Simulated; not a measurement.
# Bi4Zr2S6, r2SCAN: a self-consistent calculation at fixed positions

Program: an electronic-structure code (development build), plane waves with its own PAW datasets. The cell is a known structure type with other elements put in, at an estimated volume. It was generated, and needn't be a real material.

## Input

Lengths are in Å, energies in eV and positions fractional. Keys for the starting density, mixing and convergence are left out.

```yaml
crystal:
  lattice:
    - [8.104652, 0.0, 0.0]
    - [0.0, 3.854878, 0.0]
    - [-1.36885, 0.0, 10.431185]
  atoms:
    - { symbol: Bi, position: [0.06374, 0.25, 0.66029] }
    - { symbol: Bi, position: [0.93626, 0.75, 0.33971] }
    - { symbol: Bi, position: [0.75009, 0.25, 0.00227] }
    - { symbol: Bi, position: [0.24991, 0.75, 0.99773] }
    - { symbol: Zr, position: [0.41111, 0.25, 0.33548] }
    - { symbol: Zr, position: [0.58889, 0.75, 0.66452] }
    - { symbol: S, position: [0.1362, 0.25, 0.1927] }
    - { symbol: S, position: [0.8638, 0.75, 0.8073] }
    - { symbol: S, position: [0.4565, 0.25, 0.7868] }
    - { symbol: S, position: [0.5435, 0.75, 0.2132] }
    - { symbol: S, position: [0.6888, 0.25, 0.51506] }
    - { symbol: S, position: [0.3112, 0.75, 0.48494] }
kpoints:
  mp_grid: { grid: [3, 5, 2], shift: [0.0, 0.5, 0.0] }
magnetization:
  spin_polarized: false
scf:
  occupations: { method: fermi_dirac }
  lower_state_search: "off"
hamiltonian:
  pseudopotentials: { kind: paw }
  xc: r2scan
basis:
  ecutwfc: 500
```

## Result

- Free energy: -63476.0150 eV per cell, -5289.6679 eV per atom (its zero depends on the PAW datasets)
- Energy extrapolated to zero smearing: -63475.8675 eV per cell
- Valence electrons: 120
- k-points at the start of the run: 12
- Spin: not polarised

Electrons near each atom are the smooth valence density's integral over a sphere (radii in Å: Bi 1.40, Zr 1.40, S 1.32). The spheres may overlap, only waves up to 11 Å⁻¹ are summed, and the values aren't ionic charges.

| Atom | Electrons |
|---|---|
| Bi 1 | 12.58 |
| Bi 2 | 12.58 |
| Bi 3 | 12.57 |
| Bi 4 | 12.57 |
| Zr 5 | 9.83 |
| Zr 6 | 9.83 |
| S 7 | 5.25 |
| S 8 | 5.25 |
| S 9 | 5.29 |
| S 10 | 5.29 |
| S 11 | 5.35 |
| S 12 | 5.35 |

Long-wave Fourier components of the smooth valence density, as its integral over the cell times exp(-iG·r), in electrons:

| h k l | d, Å | Re | Im |
|---|---|---|---|
| 0 0 1 | 10.431 | -2.98 | 0.00 |
| 1 0 0 | 8.036 | -0.46 | 0.00 |
| 1 0 -1 | 6.809 | 5.74 | 0.00 |
| 1 0 1 | 6.000 | -5.52 | 0.00 |
| 0 0 2 | 5.216 | -1.33 | 0.00 |
| 1 0 -2 | 4.661 | -0.89 | 0.00 |
| 1 0 2 | 4.136 | -2.72 | 0.00 |
| 2 0 0 | 4.018 | 0.55 | 0.00 |
| 2 0 -1 | 3.925 | -37.8 | 0.00 |
| 0 1 1 | 3.616 | 4.40 | 0.00 |
| 0 1 -1 | 3.616 | -4.40 | 0.00 |
| 2 0 1 | 3.596 | -10.0 | 0.00 |
| 0 0 3 | 3.477 | 33.1 | 0.00 |
| 1 1 0 | 3.476 | 3.13 | 0.00 |

This state isn't known to be the ground state.
